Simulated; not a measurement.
# Zn2, LDA: a self-consistent calculation at fixed positions

Program: an electronic-structure code (development build), plane waves with its own PAW datasets. The cell matches entry 9011599 of the Crystallography Open Database, at 0.995 times its volume per atom.

## Input

Lengths are in Å, energies in eV and positions fractional. Keys for the starting density, mixing and convergence are left out.

```yaml
crystal:
  lattice:
    - [2.66591385, 0.0, 0.0]
    - [-1.33295693, 2.30875129, 0.0]
    - [0.0, 0.0, 4.95840007]
  atoms:
    - { symbol: Zn, position: [0.33333, 0.66667, 0.25] }
    - { symbol: Zn, position: [0.66666, 0.33333, 0.75] }
kpoints:
  mp_grid: { grid: [8, 8, 4], shift: [0.0, 0.0, 0.5] }
magnetization:
  spin_polarized: false
scf:
  occupations: { method: gaussian, width: 0.0162 }
  lower_state_search: "off"
hamiltonian:
  pseudopotentials: { kind: paw }
  xc: lda
basis:
  ecutwfc: 420
```

## Result

- Free energy: -6492.3513 eV per cell, -3246.1757 eV per atom (its zero depends on the PAW datasets)
- Energy extrapolated to zero smearing: -6492.3506 eV per cell
- Valence electrons: 24
- k-points at the start of the run: 20
- Spin: not polarised

Electrons near each atom are the smooth valence density's integral over a sphere (radii in Å: Zn 1.40). The spheres may overlap, only waves up to 11 Å⁻¹ are summed, and the values aren't ionic charges.

| Atom | Electrons |
|---|---|
| Zn 1 | 11.28 |
| Zn 2 | 11.28 |

Long-wave Fourier components of the smooth valence density, as its integral over the cell times exp(-iG·r), in electrons:

| h k l | d, Å | Re | Im |
|---|---|---|---|
| 0 0 2 | 2.479 | -15.0 | 0.00 |
| 0 1 0 | 2.309 | -7.10 | 0.00 |
| 1 0 0 | 2.309 | -7.10 | 0.00 |
| 1 -1 0 | 2.309 | -7.10 | 0.00 |
| 0 1 1 | 2.093 | 11.4 | 0.00 |
| 0 1 -1 | 2.093 | -11.4 | 0.00 |
| 1 0 1 | 2.093 | -11.4 | 0.00 |
| 1 0 -1 | 2.093 | 11.4 | 0.00 |
| 1 -1 1 | 2.093 | 11.4 | 0.00 |
| 1 -1 -1 | 2.093 | -11.4 | 0.00 |
| 0 1 2 | 1.690 | 5.48 | 0.00 |
| 0 1 -2 | 1.690 | 5.48 | 0.00 |
| 1 0 2 | 1.690 | 5.48 | 0.00 |
| 1 0 -2 | 1.690 | 5.48 | 0.00 |

This state isn't known to be the ground state.
